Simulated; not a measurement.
# H4O8S2, PBE: a self-consistent calculation at fixed positions

Program: an electronic-structure code (development build), plane waves with its own PAW datasets. The cell is strained, with displaced atoms. It was generated, and needn't be a real material.

## Input

Lengths are in Å, energies in eV and positions fractional. Keys for the starting density, mixing and convergence are left out.

```yaml
crystal:
  lattice:
    - [4.202912, 2.651773, -0.039761]
    - [4.127772, -2.53041, -0.082291]
    - [-0.871179, -2.675884, -8.601505]
  atoms:
    - { symbol: H, position: [0.317021, 0.806418, 0.84253] }
    - { symbol: H, position: [0.881507, 0.497677, 0.650785] }
    - { symbol: H, position: [0.679348, 0.186852, 0.150966] }
    - { symbol: H, position: [0.161706, 0.497125, 0.345014] }
    - { symbol: O, position: [0.588153, 0.909962, 0.821797] }
    - { symbol: O, position: [0.777287, 0.233761, 0.665704] }
    - { symbol: O, position: [0.413969, 0.089782, 0.172272] }
    - { symbol: O, position: [0.230534, 0.790298, 0.328382] }
    - { symbol: S, position: [0.812981, 0.941456, 0.746547] }
    - { symbol: S, position: [0.172974, 0.065952, 0.251114] }
    - { symbol: O, position: [0.15005, 0.760706, 0.872037] }
    - { symbol: O, position: [0.864887, 0.687779, 0.62454] }
    - { symbol: O, position: [0.840655, 0.245334, 0.124999] }
    - { symbol: O, position: [0.143303, 0.293349, 0.388606] }
kpoints:
  mp_grid: { grid: [4, 4, 2], shift: [0.0, 0.0, 0.0] }
magnetization:
  spin_polarized: false
scf:
  occupations: { method: gaussian, width: 0.1468 }
  lower_state_search: "off"
hamiltonian:
  pseudopotentials: { kind: paw }
  xc: pbe
basis:
  ecutwfc: 420
```

## Result

- Free energy: -6400.8822 eV per cell, -457.2059 eV per atom (its zero depends on the PAW datasets)
- Energy extrapolated to zero smearing: -6400.8822 eV per cell
- Valence electrons: 64
- k-points at the start of the run: 20
- Spin: not polarised

Electrons near each atom are the smooth valence density's integral over a sphere (radii in Å: H 0.66, O 0.95, S 1.32). The spheres may overlap, only waves up to 11 Å⁻¹ are summed, and the values aren't ionic charges.

| Atom | Electrons |
|---|---|
| H 1 | 0.88 |
| H 2 | 1.27 |
| H 3 | 0.89 |
| H 4 | 0.81 |
| O 5 | 5.85 |
| O 6 | 5.92 |
| O 7 | 5.76 |
| O 8 | 6.14 |
| S 9 | 8.88 |
| S 10 | 9.28 |
| O 11 | 5.93 |
| O 12 | 5.96 |
| O 13 | 5.95 |
| O 14 | 5.77 |

Long-wave Fourier components of the smooth valence density, as its integral over the cell times exp(-iG·r), in electrons:

| h k l | d, Å | Re | Im |
|---|---|---|---|
| 0 0 1 | 8.591 | -1.05 | 0.43 |
| 1 0 -1 | 4.370 | 13.0 | -0.31 |
| 0 0 2 | 4.295 | -18.7 | -0.67 |
| 1 0 0 | 4.248 | 8.34 | 0.03 |
| 0 1 0 | 4.238 | 13.3 | -0.49 |
| 0 1 1 | 4.181 | -6.83 | -0.51 |
| 1 1 0 | 4.151 | -0.69 | -1.09 |
| 1 1 -1 | 3.863 | 15.6 | 1.46 |
| 1 1 1 | 3.623 | -6.46 | 0.15 |
| 1 0 -2 | 3.618 | -19.5 | -0.21 |
| 0 1 -1 | 3.508 | 18.6 | 1.30 |
| 1 0 1 | 3.418 | -22.5 | 0.84 |
| 0 1 2 | 3.413 | -24.1 | -0.16 |
| 1 1 -2 | 3.115 | 0.61 | -0.17 |

This state isn't known to be the ground state.
